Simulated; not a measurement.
# PdMn3F, r2SCAN: a self-consistent calculation at fixed positions

Program: an electronic-structure code (development build), plane waves with its own PAW datasets. The cell is a known structure type with other elements put in, at an estimated volume. It was generated, and needn't be a real material.

## Input

Lengths are in Å, energies in eV and positions fractional. Keys for the starting density, mixing and convergence are left out.

```yaml
crystal:
  lattice:
    - [4.055063, 0.0, 0.0]
    - [0.0, 4.055063, 0.0]
    - [0.0, 0.0, 4.055063]
  atoms:
    - { symbol: Pd, position: [0.0, 0.0, 0.0] }
    - { symbol: Mn, position: [0.0, 0.5, 0.5] }
    - { symbol: Mn, position: [0.5, 0.0, 0.5] }
    - { symbol: Mn, position: [0.5, 0.5, 0.0] }
    - { symbol: F, position: [0.5, 0.5, 0.5] }
kpoints:
  mp_grid: { grid: [5, 5, 5], shift: [0.0, 0.0, 0.0] }
magnetization:
  spin_polarized: false
scf:
  occupations: { method: fermi_dirac }
  lower_state_search: "off"
hamiltonian:
  pseudopotentials: { kind: paw }
  xc: r2scan
basis:
  ecutwfc: 500
```

## Result

- Free energy: -19500.0908 eV per cell, -3900.0182 eV per atom (its zero depends on the PAW datasets)
- Energy extrapolated to zero smearing: -19499.9570 eV per cell
- Valence electrons: 70
- k-points at the start of the run: 10
- Spin: not polarised

Electrons near each atom are the smooth valence density's integral over a sphere (radii in Å: Pd 1.40, Mn 1.40, F 0.96). The spheres may overlap, only waves up to 11 Å⁻¹ are summed, and the values aren't ionic charges.

| Atom | Electrons |
|---|---|
| Pd 1 | 17.23 |
| Mn 2 | 14.43 |
| Mn 3 | 14.43 |
| Mn 4 | 14.43 |
| F 5 | 6.86 |

Long-wave Fourier components of the smooth valence density, as its integral over the cell times exp(-iG·r), in electrons:

| h k l | d, Å | Re | Im |
|---|---|---|---|
| 0 0 1 | 4.055 | -3.77 | 0.00 |
| 0 1 0 | 4.055 | -3.77 | 0.00 |
| 1 0 0 | 4.055 | -3.77 | 0.00 |
| 0 1 1 | 2.867 | 6.14 | 0.00 |
| 0 1 -1 | 2.867 | 6.14 | 0.00 |
| 1 0 1 | 2.867 | 6.14 | 0.00 |
| 1 0 -1 | 2.867 | 6.14 | 0.00 |
| 1 1 0 | 2.867 | 6.14 | 0.00 |
| 1 -1 0 | 2.867 | 6.14 | 0.00 |
| 1 1 1 | 2.341 | 30.5 | 0.00 |
| 1 1 -1 | 2.341 | 30.5 | 0.00 |
| 1 -1 1 | 2.341 | 30.5 | 0.00 |
| 1 -1 -1 | 2.341 | 30.5 | 0.00 |
| 0 0 2 | 2.027 | 34.3 | 0.00 |

This state isn't known to be the ground state.
